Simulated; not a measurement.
# SrCl2, r2SCAN: a self-consistent calculation at fixed positions

Program: an electronic-structure code (development build), plane waves with its own PAW datasets. The cell is a known structure type with other elements put in, at an estimated volume. It was generated, and needn't be a real material.

## Input

Lengths are in Å, energies in eV and positions fractional. Keys for the starting density, mixing and convergence are left out.

```yaml
crystal:
  lattice:
    - [0.0, 3.430076, 3.430076]
    - [3.430076, 0.0, 3.430076]
    - [3.430076, 3.430076, 0.0]
  atoms:
    - { symbol: Sr, position: [0.0, 0.0, 0.0] }
    - { symbol: Cl, position: [0.25, 0.25, 0.25] }
    - { symbol: Cl, position: [0.75, 0.75, 0.75] }
kpoints:
  mp_grid: { grid: [5, 5, 5], shift: [0.0, 0.0, 0.0] }
magnetization:
  spin_polarized: false
scf:
  occupations: { method: gaussian, width: 0.0433 }
  lower_state_search: "off"
hamiltonian:
  pseudopotentials: { kind: paw }
  xc: r2scan
basis:
  ecutwfc: 500
```

## Result

- Free energy: -5730.6802 eV per cell, -1910.2267 eV per atom (its zero depends on the PAW datasets)
- Energy extrapolated to zero smearing: -5730.6802 eV per cell
- Valence electrons: 24
- k-points at the start of the run: 10
- Spin: not polarised

Electrons near each atom are the smooth valence density's integral over a sphere (radii in Å: Sr 1.40, Cl 1.28). The spheres may overlap, only waves up to 11 Å⁻¹ are summed, and the values aren't ionic charges.

| Atom | Electrons |
|---|---|
| Sr 1 | 7.98 |
| Cl 2 | 6.30 |
| Cl 3 | 6.30 |

Long-wave Fourier components of the smooth valence density, as its integral over the cell times exp(-iG·r), in electrons:

| h k l | d, Å | Re | Im |
|---|---|---|---|
| 0 0 1 | 3.961 | 6.04 | 0.00 |
| 0 1 0 | 3.961 | 6.04 | 0.00 |
| 1 0 0 | 3.961 | 6.04 | 0.00 |
| 1 1 1 | 3.961 | 6.04 | 0.00 |
| 0 1 1 | 3.430 | -3.12 | 0.00 |
| 1 0 1 | 3.430 | -3.12 | 0.00 |
| 1 1 0 | 3.430 | -3.12 | 0.00 |
| 0 1 -1 | 2.425 | 8.29 | 0.00 |
| 1 0 -1 | 2.425 | 8.29 | 0.00 |
| 1 1 2 | 2.425 | 8.29 | 0.00 |
| 1 2 1 | 2.425 | 8.29 | 0.00 |
| 1 -1 0 | 2.425 | 8.29 | 0.00 |
| 2 1 1 | 2.425 | 8.29 | 0.00 |
| 0 1 2 | 2.068 | 2.51 | 0.00 |

This state isn't known to be the ground state.
